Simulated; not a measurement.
# NSc, a composed functional: a self-consistent calculation at fixed positions

Program: an electronic-structure code (development build), plane waves with its own PAW datasets. The cell is a crystal's, with a point defect. It was generated, and needn't be a real material.

## Input

Lengths are in Å, energies in eV and positions fractional. Keys for the starting density, mixing and convergence are left out.

```yaml
crystal:
  lattice:
    - [-0.068315, 2.429256, 2.393039]
    - [2.345731, -0.099563, 2.424287]
    - [2.381176, 2.495947, -0.135007]
  atoms:
    - { symbol: "N", position: [0.478862, 0.518064, 0.518463] }
    - { symbol: Sc, position: [0.0073, 0.031894, 0.871001] }
kpoints:
  mp_grid: { grid: [6, 6, 6], shift: [0.5, 0.5, 0.5] }
magnetization:
  spin_polarized: false
scf:
  occupations: { method: methfessel_paxton, width: 0.1379 }
  lower_state_search: "off"
hamiltonian:
  pseudopotentials: { kind: paw }
  xc: { exchange: { b88: 0.6, pbe: 0.4 }, correlation: lyp }
basis:
  ecutwfc: 420
```

## Result

- Free energy: -2528.0225 eV per cell, -1264.0112 eV per atom (its zero depends on the PAW datasets)
- Energy extrapolated to zero smearing: -2528.0225 eV per cell
- Valence electrons: 16
- k-points at the start of the run: 108
- Spin: not polarised

Electrons near each atom are the smooth valence density's integral over a sphere (radii in Å: N 1.02, Sc 1.40). The spheres may overlap, only waves up to 11 Å⁻¹ are summed, and the values aren't ionic charges.

| Atom | Electrons |
|---|---|
| N 1 | 4.77 |
| Sc 2 | 9.59 |

Long-wave Fourier components of the smooth valence density, as its integral over the cell times exp(-iG·r), in electrons:

| h k l | d, Å | Re | Im |
|---|---|---|---|
| 0 0 1 | 2.930 | 0.81 | 4.93 |
| 0 1 0 | 2.872 | 2.56 | -0.83 |
| 1 0 0 | 2.832 | 2.67 | -0.73 |
| 1 1 1 | 2.725 | 1.71 | 3.44 |
| 1 0 1 | 2.508 | 6.81 | 3.74 |
| 1 1 0 | 2.470 | 8.03 | -1.22 |
| 0 1 1 | 2.396 | 6.84 | 2.24 |
| 0 1 -1 | 1.822 | 3.55 | -2.99 |
| 1 0 -1 | 1.758 | 3.65 | -2.11 |
| 1 -1 0 | 1.746 | 4.64 | 0.89 |
| 1 1 2 | 1.719 | 2.04 | 2.81 |
| 2 1 1 | 1.704 | 4.14 | 1.61 |
| 1 2 1 | 1.684 | 4.18 | 0.78 |
| 1 -1 1 | 1.532 | 0.44 | 1.95 |

This state isn't known to be the ground state.
